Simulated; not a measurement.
# Cu2Ca3Zn2P4, PBEsol +U: a self-consistent calculation at fixed positions

Program: an electronic-structure code (development build), plane waves with its own PAW datasets. The cell is a slab in vacuum. It was generated, and needn't be a real material.

## Input

Lengths are in Å, energies in eV and positions fractional. Keys for the starting density, mixing and convergence are left out.

```yaml
crystal:
  lattice:
    - [15.136691, 0.0, 0.0]
    - [0.542926, -3.954458, 0.0]
    - [0.0, 0.0, 13.210142]
  atoms:
    - { symbol: Cu, position: [0.091047, 0.343308, 0.146964] }
    - { symbol: Cu, position: [0.843004, 0.955955, 0.173342] }
    - { symbol: Ca, position: [0.983759, 0.898276, 0.047611] }
    - { symbol: Zn, position: [0.553685, 0.643575, 0.01109] }
    - { symbol: Zn, position: [0.434335, 0.246225, 0.067256] }
    - { symbol: P, position: [0.866165, 0.489388, 0.080016] }
    - { symbol: P, position: [0.079114, 0.87565, 0.252682] }
    - { symbol: Ca, position: [0.25799, 0.78316, 0.107474] }
    - { symbol: Ca, position: [0.685801, 0.555229, 0.207793] }
    - { symbol: P, position: [0.346203, 0.197108, 0.213831] }
    - { symbol: P, position: [0.584651, 0.173212, 0.101594] }
kpoints:
  mp_grid: { grid: [2, 5, 1], shift: [0.0, 0.5, 0.0] }
magnetization:
  spin_polarized: true
scf:
  occupations: { method: fermi_dirac, width: 0.0305 }
hamiltonian:
  pseudopotentials: { kind: paw }
  xc: pbesol
  hubbard:
    projectors: all-electron-ortho-atomic
    sites: [{ species: Cu, l: d, u_eff: 1.34 }]
basis:
  ecutwfc: 420
```

## Result

- Free energy: -28075.9099 eV per cell, -2552.3554 eV per atom (its zero depends on the PAW datasets)
- Energy extrapolated to zero smearing: -28075.8993 eV per cell
- Valence electrons: 112
- k-points at the start of the run: 6
- Spin: collinear
- Total spin moment of the cell: about -2.3 μB

Electrons near each atom are the smooth valence density's integral over a sphere (radii in Å: Cu 1.40, Ca 1.40, Zn 1.40, P 1.39). The spheres may overlap, only waves up to 11 Å⁻¹ are summed, and the values aren't ionic charges. The spin moments are the program's own, from other spheres that don't overlap.

| Atom | Electrons | Spin moment, μB |
|---|---|---|
| Cu 1 | 18.40 | -0.12 |
| Cu 2 | 18.47 | -0.03 |
| Ca 3 | 8.58 | -0.03 |
| Zn 4 | 11.21 | -0.03 |
| Zn 5 | 11.28 | -0.02 |
| P 6 | 4.47 | -0.06 |
| P 7 | 4.09 | -0.39 |
| Ca 8 | 8.45 | -0.05 |
| Ca 9 | 8.40 | -0.02 |
| P 10 | 4.20 | -0.26 |
| P 11 | 4.60 | -0.04 |

Long-wave Fourier components of the smooth valence density, as its integral over the cell times exp(-iG·r), in electrons:

| h k l | d, Å | Re | Im |
|---|---|---|---|
| 1 0 0 | 14.996 | 10.1 | 4.59 |
| 0 0 1 | 13.210 | 70.5 | -69.9 |
| 1 0 1 | 9.913 | 3.54 | -15.0 |
| 1 0 -1 | 9.913 | -3.84 | 17.0 |
| 2 0 0 | 7.498 | 13.0 | -0.94 |
| 0 0 2 | 6.605 | 0.20 | -68.5 |
| 2 0 1 | 6.521 | 16.9 | 3.86 |
| 2 0 -1 | 6.521 | 17.2 | -2.45 |
| 1 0 2 | 6.045 | -18.1 | -19.6 |
| 1 0 -2 | 6.045 | -17.3 | 8.51 |
| 3 0 0 | 4.999 | -11.7 | -6.47 |
| 2 0 2 | 4.956 | 25.9 | -1.48 |
| 2 0 -2 | 4.956 | 20.1 | 3.53 |
| 3 0 1 | 4.675 | -21.8 | 9.17 |

This state isn't known to be the ground state.
